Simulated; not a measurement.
# Se4Na4K4, RPBE: a self-consistent calculation at fixed positions

Program: an electronic-structure code (development build), plane waves with its own PAW datasets. The cell matches entry 7222980 of the Crystallography Open Database, at 0.986 times its volume per atom.

## Input

Lengths are in Å, energies in eV and positions fractional. Keys for the starting density, mixing and convergence are left out.

```yaml
crystal:
  lattice:
    - [8.025451, 0.0, 0.0]
    - [0.0, 4.794567, 0.0]
    - [0.0, 0.0, 8.610713]
  atoms:
    - { symbol: Se, position: [0.2214, 0.25, 0.3956] }
    - { symbol: Se, position: [0.2786, 0.75, 0.8956] }
    - { symbol: Se, position: [0.7214, 0.25, 0.1044] }
    - { symbol: Se, position: [0.7786, 0.75, 0.6044] }
    - { symbol: Na, position: [0.353, 0.25, 0.0757] }
    - { symbol: Na, position: [0.147, 0.75, 0.5757] }
    - { symbol: Na, position: [0.853, 0.25, 0.4243] }
    - { symbol: Na, position: [0.647, 0.75, 0.9243] }
    - { symbol: K, position: [0.4867, 0.25, 0.6847] }
    - { symbol: K, position: [0.0133, 0.75, 0.1847] }
    - { symbol: K, position: [0.9867, 0.25, 0.8153] }
    - { symbol: K, position: [0.5133, 0.75, 0.3153] }
kpoints:
  mp_grid: { grid: [3, 4, 2], shift: [0.0, 0.0, 0.5] }
magnetization:
  spin_polarized: false
scf:
  occupations: { method: fermi_dirac }
  lower_state_search: "off"
hamiltonian:
  pseudopotentials: { kind: paw }
  xc: rpbe
basis:
  ecutwfc: 420
```

## Result

- Free energy: -34038.0660 eV per cell, -2836.5055 eV per atom (its zero depends on the PAW datasets)
- Energy extrapolated to zero smearing: -34038.0660 eV per cell
- Valence electrons: 136
- k-points at the start of the run: 6
- Spin: not polarised

Electrons near each atom are the smooth valence density's integral over a sphere (radii in Å: Se 1.40, Na 1.40, K 1.40). The spheres may overlap, only waves up to 11 Å⁻¹ are summed, and the values aren't ionic charges.

| Atom | Electrons |
|---|---|
| Se 1 | 15.06 |
| Se 2 | 15.06 |
| Se 3 | 15.06 |
| Se 4 | 15.06 |
| Na 5 | 8.28 |
| Na 6 | 8.28 |
| Na 7 | 8.28 |
| Na 8 | 8.28 |
| K 9 | 7.84 |
| K 10 | 7.84 |
| K 11 | 7.84 |
| K 12 | 7.84 |

Long-wave Fourier components of the smooth valence density, as the integral over the cell of the density times exp(-iG·r), in electrons:

| h k l | d, Å | Re | Im |
|---|---|---|---|
| 1 0 1 | 5.871 | -13.8 | 0.00 |
| 1 0 -1 | 5.871 | -13.8 | 0.00 |
| 0 0 2 | 4.305 | 13.3 | 0.00 |
| 0 1 1 | 4.189 | -22.3 | 0.00 |
| 0 1 -1 | 4.189 | 22.3 | 0.00 |
| 2 0 0 | 4.013 | -31.8 | 0.00 |
| 1 0 2 | 3.794 | 27.7 | 0.00 |
| 1 0 -2 | 3.794 | -27.7 | 0.00 |
| 1 1 1 | 3.713 | 19.3 | 0.00 |
| 1 1 -1 | 3.713 | 19.3 | 0.00 |
| 1 -1 1 | 3.713 | -19.3 | 0.00 |
| 1 -1 -1 | 3.713 | -19.3 | 0.00 |
| 2 0 1 | 3.637 | -1.61 | 0.00 |
| 2 0 -1 | 3.637 | 1.61 | 0.00 |

This state isn't known to be the ground state.
